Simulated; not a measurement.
# Cu2Ag2Se2, PBE +U: a self-consistent calculation at fixed positions

Program: an electronic-structure code (development build), plane waves with its own PAW datasets. The cell is strained, with displaced atoms. It was generated, and needn't be a real material.

## Input

Lengths are in Å, energies in eV and positions fractional. Keys for the starting density, mixing and convergence are left out.

```yaml
crystal:
  lattice:
    - [4.029724, -0.001969, -0.077577]
    - [-0.001952, 3.9404, 0.022762]
    - [-0.119248, 0.035289, 6.136041]
  atoms:
    - { symbol: Cu, position: [0.239795, 0.743891, 0.105337] }
    - { symbol: Cu, position: [0.742988, 0.260186, 0.892903] }
    - { symbol: Ag, position: [0.246824, 0.258202, 0.444582] }
    - { symbol: Ag, position: [0.768946, 0.757389, 0.552638] }
    - { symbol: Se, position: [0.258238, 0.272402, 0.878552] }
    - { symbol: Se, position: [0.74411, 0.75805, 0.126784] }
kpoints:
  mp_grid: { grid: [5, 5, 3], shift: [0.5, 0.5, 0.5] }
magnetization:
  spin_polarized: true
scf:
  occupations: { method: fermi_dirac }
hamiltonian:
  pseudopotentials: { kind: paw }
  xc: pbe
  hubbard:
    projectors: all-electron-ortho-atomic
    sites: [{ species: Cu, l: d, u_eff: 4.71 }]
    double_counting: amf
basis:
  ecutwfc: 420
```

## Result

- Free energy: -39364.8400 eV per cell, -6560.8067 eV per atom (its zero depends on the PAW datasets)
- Energy extrapolated to zero smearing: -39364.8002 eV per cell
- Valence electrons: 108
- k-points at the start of the run: 38
- Spin: collinear, with every site's spin moment under 0.01 μB

Electrons near each atom are the smooth valence density's integral over a sphere (radii in Å: Cu 1.40, Ag 1.40, Se 1.40). The spheres may overlap, only waves up to 11 Å⁻¹ are summed, and the values aren't ionic charges.

| Atom | Electrons |
|---|---|
| Cu 1 | 19.66 |
| Cu 2 | 19.66 |
| Ag 3 | 17.96 |
| Ag 4 | 17.98 |
| Se 5 | 15.97 |
| Se 6 | 15.94 |

Long-wave Fourier components of the smooth valence density, as the integral over the cell of the density times exp(-iG·r), in electrons:

| h k l | d, Å | Re | Im |
|---|---|---|---|
| 0 0 1 | 6.132 | 16.0 | -0.47 |
| 1 0 0 | 4.027 | 1.27 | -0.08 |
| 0 1 0 | 3.940 | -2.85 | 0.13 |
| 1 0 -1 | 3.428 | 9.24 | 0.35 |
| 0 1 1 | 3.332 | 24.1 | -1.51 |
| 1 0 1 | 3.308 | -13.7 | -1.05 |
| 0 1 -1 | 3.298 | -27.8 | 1.18 |
| 0 0 2 | 3.066 | 27.1 | 0.42 |
| 1 -1 0 | 2.817 | 16.6 | -0.06 |
| 1 1 0 | 2.816 | -16.3 | 5.68 |
| 1 -1 -1 | 2.595 | -29.6 | 0.32 |
| 1 1 -1 | 2.577 | 28.9 | -0.48 |
| 1 1 1 | 2.541 | 27.3 | 1.03 |
| 1 -1 1 | 2.526 | -26.6 | -0.66 |

This state isn't known to be the ground state.
